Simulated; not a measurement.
# Ga2Ni4Hf2, r2SCAN: a self-consistent calculation at fixed positions

Program: an electronic-structure code (development build), plane waves with its own PAW datasets. The cell is strained, with displaced atoms. It was generated, and needn't be a real material.

## Input

Lengths are in Å, energies in eV and positions fractional. Keys for the starting density, mixing and convergence are left out.

```yaml
crystal:
  lattice:
    - [-3.002253, -0.00145, 2.99633]
    - [2.993416, 0.01907, 2.987494]
    - [0.02052, 5.967891, 0.01762]
  atoms:
    - { symbol: Ga, position: [0.981148, 0.997407, 0.997048] }
    - { symbol: Ga, position: [0.494476, 0.503368, 0.515004] }
    - { symbol: Ni, position: [0.993671, 0.495392, 0.228041] }
    - { symbol: Ni, position: [0.50337, 0.994631, 0.748674] }
    - { symbol: Ni, position: [0.0302, 0.495029, 0.759754] }
    - { symbol: Ni, position: [0.501906, 0.012969, 0.228235] }
    - { symbol: Hf, position: [0.008451, 0.003462, 0.505803] }
    - { symbol: Hf, position: [0.508184, 0.499099, 0.004022] }
kpoints:
  mp_grid: { grid: [4, 4, 3], shift: [0.0, 0.5, 0.0] }
magnetization:
  spin_polarized: false
scf:
  occupations: { method: gaussian, width: 0.0628 }
  lower_state_search: "off"
hamiltonian:
  pseudopotentials: { kind: paw }
  xc: r2scan
basis:
  ecutwfc: 500
```

## Result

- Free energy: -62431.8471 eV per cell, -7803.9809 eV per atom (its zero depends on the PAW datasets)
- Energy extrapolated to zero smearing: -62431.8340 eV per cell
- Valence electrons: 150
- k-points at the start of the run: 24
- Spin: not polarised

Electrons near each atom are the smooth valence density's integral over a sphere (radii in Å: Ga 1.40, Ni 1.38, Hf 1.40). The spheres may overlap, only waves up to 11 Å⁻¹ are summed, and the values aren't ionic charges.

| Atom | Electrons |
|---|---|
| Ga 1 | 12.58 |
| Ga 2 | 12.40 |
| Ni 3 | 18.03 |
| Ni 4 | 18.10 |
| Ni 5 | 18.09 |
| Ni 6 | 18.00 |
| Hf 7 | 24.18 |
| Hf 8 | 24.40 |

Long-wave Fourier components of the smooth valence density, as the integral over the cell of the density times exp(-iG·r), in electrons:

| h k l | d, Å | Re | Im |
|---|---|---|---|
| 0 0 1 | 5.968 | 5.53 | 1.86 |
| 1 0 0 | 4.242 | -0.39 | -0.95 |
| 0 1 0 | 4.229 | -0.08 | -1.86 |
| 0 1 1 | 3.465 | -21.0 | 0.51 |
| 1 0 -1 | 3.458 | -20.6 | 3.26 |
| 1 0 1 | 3.456 | -14.1 | 3.57 |
| 0 1 -1 | 3.436 | -17.6 | -0.49 |
| 1 -1 0 | 2.998 | -1.38 | 2.57 |
| 1 1 0 | 2.992 | -1.58 | 1.59 |
| 0 0 2 | 2.984 | -0.81 | -9.53 |
| 1 -1 -1 | 2.686 | 0.48 | -1.22 |
| 1 1 1 | 2.681 | -5.74 | 2.67 |
| 1 -1 1 | 2.671 | -8.80 | 1.23 |
| 1 1 -1 | 2.668 | -2.59 | 0.67 |

This state isn't known to be the ground state. Spin polarisation was switched off, and a magnetic state may lie much lower.
